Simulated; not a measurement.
# BeO6NiSr2, a composed functional +U: a self-consistent calculation at fixed positions

Program: an electronic-structure code (development build), plane waves with its own PAW datasets. The cell is a known structure type with other elements put in, then strained and with its atoms displaced. It was generated, and needn't be a real material.

## Input

Lengths are in Å, energies in eV and positions fractional. Keys for the starting density, mixing and convergence are left out.

```yaml
crystal:
  lattice:
    - [0.000963, 3.868381, 3.871254]
    - [3.866835, -0.000626, 3.872843]
    - [3.867535, 3.87067, -0.001326]
  atoms:
    - { symbol: Be, position: [0.994478, 0.997035, 0.012414] }
    - { symbol: O, position: [0.723806, 0.257017, 0.284881] }
    - { symbol: O, position: [0.252499, 0.73937, 0.230872] }
    - { symbol: O, position: [0.233989, 0.761071, 0.757126] }
    - { symbol: O, position: [0.74555, 0.264842, 0.73889] }
    - { symbol: O, position: [0.242175, 0.237207, 0.753161] }
    - { symbol: O, position: [0.770263, 0.747294, 0.259754] }
    - { symbol: Ni, position: [0.507183, 0.489768, 0.497888] }
    - { symbol: Sr, position: [0.235688, 0.257213, 0.259434] }
    - { symbol: Sr, position: [0.758631, 0.752888, 0.739192] }
kpoints:
  mp_grid: { grid: [4, 4, 4], shift: [0.0, 0.0, 0.0] }
magnetization:
  spin_polarized: false
scf:
  occupations: { method: methfessel_paxton, width: 0.0528 }
  lower_state_search: "off"
hamiltonian:
  pseudopotentials: { kind: paw }
  xc: { exchange: { pbe: 0.65, b88: 0.35 }, correlation: lda }
  hubbard:
    projectors: all-electron-ortho-atomic
    sites:
      - { species: Ni, l: d, u_eff: 5.77 }
      - { species: O, l: p, u_eff: 4.01 }
basis:
  ecutwfc: 420
```

## Result

- Free energy: -16596.6885 eV per cell, -1659.6689 eV per atom (its zero depends on the PAW datasets)
- Energy extrapolated to zero smearing: -16596.6883 eV per cell
- Valence electrons: 76
- k-points at the start of the run: 36
- Spin: not polarised

Electrons near each atom are the smooth valence density's integral over a sphere (radii in Å: Be 1.31, O 0.95, Ni 1.38, Sr 1.40). The spheres may overlap, only waves up to 11 Å⁻¹ are summed, and the values aren't ionic charges.

| Atom | Electrons |
|---|---|
| Be 1 | 2.33 |
| O 2 | 5.73 |
| O 3 | 5.62 |
| O 4 | 5.60 |
| O 5 | 5.64 |
| O 6 | 5.62 |
| O 7 | 5.63 |
| Ni 8 | 18.56 |
| Sr 9 | 8.01 |
| Sr 10 | 8.01 |

Eigenvalues of the Hubbard occupation matrices (for one spin):

- O 2 2p: 0.71 0.91 0.94
- O 3 2p: 0.78 0.86 0.91
- O 4 2p: 0.80 0.86 0.87
- O 5 2p: 0.72 0.89 0.93
- O 6 2p: 0.74 0.89 0.92
- O 7 2p: 0.74 0.89 0.93
- Ni 8 3d: 0.53 0.54 1.00 1.00 1.00

Long-wave Fourier components of the smooth valence density, as its integral over the cell times exp(-iG·r), in electrons:

| h k l | d, Å | Re | Im |
|---|---|---|---|
| 0 0 1 | 4.470 | -16.2 | -0.13 |
| 0 1 0 | 4.469 | -15.0 | -0.95 |
| 1 1 1 | 4.468 | -12.4 | -0.47 |
| 1 0 0 | 4.466 | -13.1 | 0.68 |
| 1 1 0 | 3.873 | 13.7 | 1.11 |
| 1 0 1 | 3.870 | 13.6 | -2.64 |
| 0 1 1 | 3.867 | 13.8 | 4.29 |
| 0 1 -1 | 2.738 | 12.9 | 1.20 |
| 1 2 1 | 2.736 | 12.8 | 2.35 |
| 2 1 1 | 2.736 | 13.0 | 0.34 |
| 1 0 -1 | 2.736 | 13.1 | -3.60 |
| 1 1 2 | 2.736 | 13.0 | -0.05 |
| 1 -1 0 | 2.735 | 12.8 | -3.54 |
| 1 1 -1 | 2.335 | -12.7 | -0.22 |

This state isn't known to be the ground state.
